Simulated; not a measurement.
# KErS2, PBE with spin-orbit coupling: a self-consistent calculation at fixed positions

Program: an electronic-structure code (development build), plane waves with its own PAW datasets. The cell is a known structure type with other elements put in, then strained and with its atoms displaced. It was generated, and needn't be a real material.

## Input

Lengths are in Å, energies in eV and positions fractional. Keys for the starting density, mixing and convergence are left out.

```yaml
crystal:
  lattice:
    - [4.105075, -0.020253, 0.099391]
    - [-2.070077, 3.540184, -0.182745]
    - [-1.884084, 0.91739, 7.133925]
  atoms:
    - { symbol: K, position: [0.001651, 0.01112, 0.989182] }
    - { symbol: Er, position: [0.498521, 0.486122, 0.503065], spin: 3, spin_axis: [0.21418, -0.32219, -0.92213] }
    - { symbol: S, position: [0.202827, 0.73148, 0.710885] }
    - { symbol: S, position: [0.750726, 0.229975, 0.300132] }
kpoints:
  mp_grid: { grid: [5, 5, 3], shift: [0.5, 0.5, 0.0] }
magnetization:
  noncollinear: true
  spin_orbit: true
scf:
  occupations: { method: fermi_dirac }
hamiltonian:
  pseudopotentials: { kind: paw_fr }
  xc: pbe
basis:
  ecutwfc: 420
```

## Result

- Free energy: -15450.3208 eV per cell, -3862.5802 eV per atom (its zero depends on the PAW datasets)
- Energy extrapolated to zero smearing: -15450.2962 eV per cell
- Valence electrons: 43
- k-points at the start of the run: 75
- Spin: spinor wavefunctions
- Total spin moment of the cell: about (-0.1, -1.1, -2.4) μB

Electrons near each atom are the smooth valence density's integral over a sphere (radii in Å: K 1.40, Er 1.40, S 1.32). The spheres may overlap, only waves up to 11 Å⁻¹ are summed, and the values aren't ionic charges. The spin moments are the program's own, under a smooth weight round each atom that overlaps its neighbours', so an atom can show some of a neighbour's spin and they needn't add up to the total.

| Atom | Electrons | Spin moment (x, y, z), μB |
|---|---|---|
| K 1 | 7.87 | 0.00, 0.00, 0.00 |
| Er 2 | 19.80 | -0.06, -1.03, -2.15 |
| S 3 | 5.37 | 0.00, -0.02, -0.04 |
| S 4 | 5.36 | 0.00, -0.02, -0.04 |

Long-wave Fourier components of the smooth valence density, as its integral over the cell times exp(-iG·r), in electrons:

| h k l | d, Å | Re | Im |
|---|---|---|---|
| 0 0 1 | 7.207 | -15.1 | 1.02 |
| 0 0 2 | 3.603 | 15.8 | 0.59 |
| 0 1 0 | 3.519 | -9.94 | -1.77 |
| 1 0 0 | 3.489 | -8.95 | -0.06 |
| 1 -1 -1 | 3.465 | -9.05 | 0.93 |
| 1 -1 0 | 3.460 | 14.6 | -1.05 |
| 1 0 -1 | 3.355 | 14.7 | -1.16 |
| 0 1 1 | 3.278 | 14.7 | 0.50 |
| 0 1 -1 | 3.057 | 24.9 | 1.68 |
| 1 0 1 | 2.963 | 24.0 | 0.68 |
| 1 -1 -2 | 2.868 | 23.3 | -0.47 |
| 1 -1 1 | 2.859 | -7.02 | 1.95 |
| 1 0 -2 | 2.731 | -7.20 | -0.92 |
| 0 1 2 | 2.636 | -6.55 | -0.24 |

This state isn't known to be the ground state. An open f shell has many self-consistent states, and a run often ends in a higher one.
